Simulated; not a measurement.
# B2Na2P4K4, BLYP: a self-consistent calculation at fixed positions

Program: an electronic-structure code (development build), plane waves with its own PAW datasets. The cell is strained, with displaced atoms. It was generated, and needn't be a real material.

## Input

Lengths are in Å, energies in eV and positions fractional. Keys for the starting density, mixing and convergence are left out.

```yaml
crystal:
  lattice:
    - [-0.06713, 5.01015, 0.062324]
    - [6.198173, -2.589347, -0.076994]
    - [-0.020475, 2.376734, -10.330478]
  atoms:
    - { symbol: B, position: [0.506221, 0.014162, 0.003435] }
    - { symbol: Na, position: [0.313958, 0.460543, 0.872015] }
    - { symbol: Na, position: [0.702038, 0.538502, 0.117907] }
    - { symbol: P, position: [0.464282, 0.29452, 0.373295] }
    - { symbol: P, position: [0.557304, 0.693855, 0.624259] }
    - { symbol: K, position: [0.980734, 0.84547, 0.825458] }
    - { symbol: K, position: [0.001299, 0.137646, 0.170648] }
    - { symbol: B, position: [0.489479, 0.465439, 0.507044] }
    - { symbol: P, position: [0.346956, 0.751128, 0.093245] }
    - { symbol: P, position: [0.650486, 0.253667, 0.905792] }
    - { symbol: K, position: [0.209354, 0.77514, 0.400314] }
    - { symbol: K, position: [0.793876, 0.219119, 0.593567] }
kpoints:
  mp_grid: { grid: [4, 3, 2], shift: [0.5, 0.0, 0.0] }
magnetization:
  spin_polarized: false
scf:
  occupations: { method: fermi_dirac, width: 0.0194 }
  lower_state_search: "off"
hamiltonian:
  pseudopotentials: { kind: paw }
  xc: blyp
basis:
  ecutwfc: 420
```

## Result

- Free energy: -12510.3440 eV per cell, -1042.5287 eV per atom (its zero depends on the PAW datasets)
- Energy extrapolated to zero smearing: -12510.3440 eV per cell
- Valence electrons: 80
- k-points at the start of the run: 12
- Spin: not polarised

Electrons near each atom are the smooth valence density's integral over a sphere (radii in Å: B 1.15, Na 1.40, P 1.39, K 1.40). The spheres may overlap, only waves up to 11 Å⁻¹ are summed, and the values aren't ionic charges.

| Atom | Electrons |
|---|---|
| B 1 | 2.94 |
| Na 2 | 8.34 |
| Na 3 | 8.33 |
| P 4 | 4.75 |
| P 5 | 4.60 |
| K 6 | 7.83 |
| K 7 | 7.83 |
| B 8 | 3.00 |
| P 9 | 4.65 |
| P 10 | 4.74 |
| K 11 | 7.84 |
| K 12 | 7.85 |

Long-wave Fourier components of the smooth valence density, as its integral over the cell times exp(-iG·r), in electrons:

| h k l | d, Å | Re | Im |
|---|---|---|---|
| 0 0 1 | 10.359 | 7.52 | 0.27 |
| 0 1 0 | 6.163 | -6.68 | -0.29 |
| 0 1 1 | 5.316 | -3.01 | -0.55 |
| 0 1 -1 | 5.277 | -2.45 | 1.74 |
| 0 0 2 | 5.179 | 4.90 | -0.26 |
| 1 -1 0 | 4.594 | 3.50 | -1.05 |
| 1 -1 1 | 4.543 | 3.62 | 1.16 |
| 1 0 0 | 4.506 | -3.20 | 1.30 |
| 1 0 1 | 4.469 | -1.74 | 0.07 |
| 0 1 2 | 3.981 | -8.55 | -1.62 |
| 0 1 -2 | 3.949 | 1.10 | -0.58 |
| 1 -1 -1 | 3.924 | 13.6 | -1.91 |
| 1 0 -1 | 3.861 | 2.19 | 1.10 |
| 1 -1 2 | 3.830 | -1.82 | -0.86 |

This state isn't known to be the ground state.
